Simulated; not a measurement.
# Sr2IrO2Cl2, RPBE with spin-orbit coupling: a self-consistent calculation at fixed positions

Program: an electronic-structure code (development build), plane waves with its own PAW datasets. The cell is a known structure type with other elements put in, then strained and with its atoms displaced. It was generated, and needn't be a real material.

## Input

Lengths are in Å, energies in eV and positions fractional. Keys for the starting density, mixing and convergence are left out.

```yaml
crystal:
  lattice:
    - [0.017486, 3.988753, -0.008614]
    - [3.893425, 0.017486, -0.005854]
    - [1.966955, 2.020043, -7.653787]
  atoms:
    - { symbol: Sr, position: [0.410458, 0.415009, 0.216136] }
    - { symbol: Sr, position: [0.577982, 0.596115, 0.772056] }
    - { symbol: Ir, position: [0.0305, 0.017179, 0.999684], spin: 1, spin_axis: [0.00438, 0.99999, -0.00216] }
    - { symbol: O, position: [0.512118, 0.970755, 0.014088] }
    - { symbol: O, position: [0.986471, 0.474948, 0.008147] }
    - { symbol: Cl, position: [0.175113, 0.179798, 0.637288] }
    - { symbol: Cl, position: [0.808573, 0.820515, 0.370387] }
kpoints:
  mp_grid: { grid: [5, 5, 3], shift: [0.0, 0.0, 0.0] }
magnetization:
  noncollinear: true
  spin_orbit: true
scf:
  occupations: { method: fermi_dirac }
hamiltonian:
  pseudopotentials: { kind: paw_fr }
  xc: rpbe
basis:
  ecutwfc: 420
```

## Result

- Free energy: -22394.3709 eV per cell, -3199.1958 eV per atom (its zero depends on the PAW datasets)
- Energy extrapolated to zero smearing: -22394.3216 eV per cell
- Valence electrons: 63
- k-points at the start of the run: 75
- Spin: spinor wavefunctions, with every site's spin moment under 0.01 μB

Electrons near each atom are the smooth valence density's integral over a sphere (radii in Å: Sr 1.40, Ir 1.40, O 0.95, Cl 1.28). The spheres may overlap, only waves up to 11 Å⁻¹ are summed, and the values aren't ionic charges.

| Atom | Electrons |
|---|---|
| Sr 1 | 8.17 |
| Sr 2 | 8.11 |
| Ir 3 | 16.66 |
| O 4 | 5.80 |
| O 5 | 5.87 |
| Cl 6 | 6.33 |
| Cl 7 | 6.32 |

Long-wave Fourier components of the smooth valence density, as its integral over the cell times exp(-iG·r), in electrons:

| h k l | d, Å | Re | Im |
|---|---|---|---|
| 0 0 1 | 7.646 | 21.5 | -0.49 |
| 1 0 1 | 3.864 | 8.09 | -1.76 |
| 1 0 0 | 3.855 | 5.33 | -1.71 |
| 0 0 2 | 3.823 | 9.88 | -2.12 |
| 0 1 1 | 3.776 | 7.55 | -1.40 |
| 0 1 0 | 3.770 | 5.95 | -0.81 |
| 1 0 2 | 3.148 | 9.32 | -0.14 |
| 1 0 -1 | 3.135 | 6.17 | -2.02 |
| 0 1 2 | 3.099 | 9.02 | -0.65 |
| 0 1 -1 | 3.090 | 6.61 | -1.28 |
| 1 1 1 | 2.799 | 15.0 | -3.21 |
| 1 -1 0 | 2.774 | 15.7 | 1.54 |
| 1 1 2 | 2.632 | -4.70 | -2.96 |
| 1 1 0 | 2.624 | 0.10 | -4.22 |

This state isn't known to be the ground state.
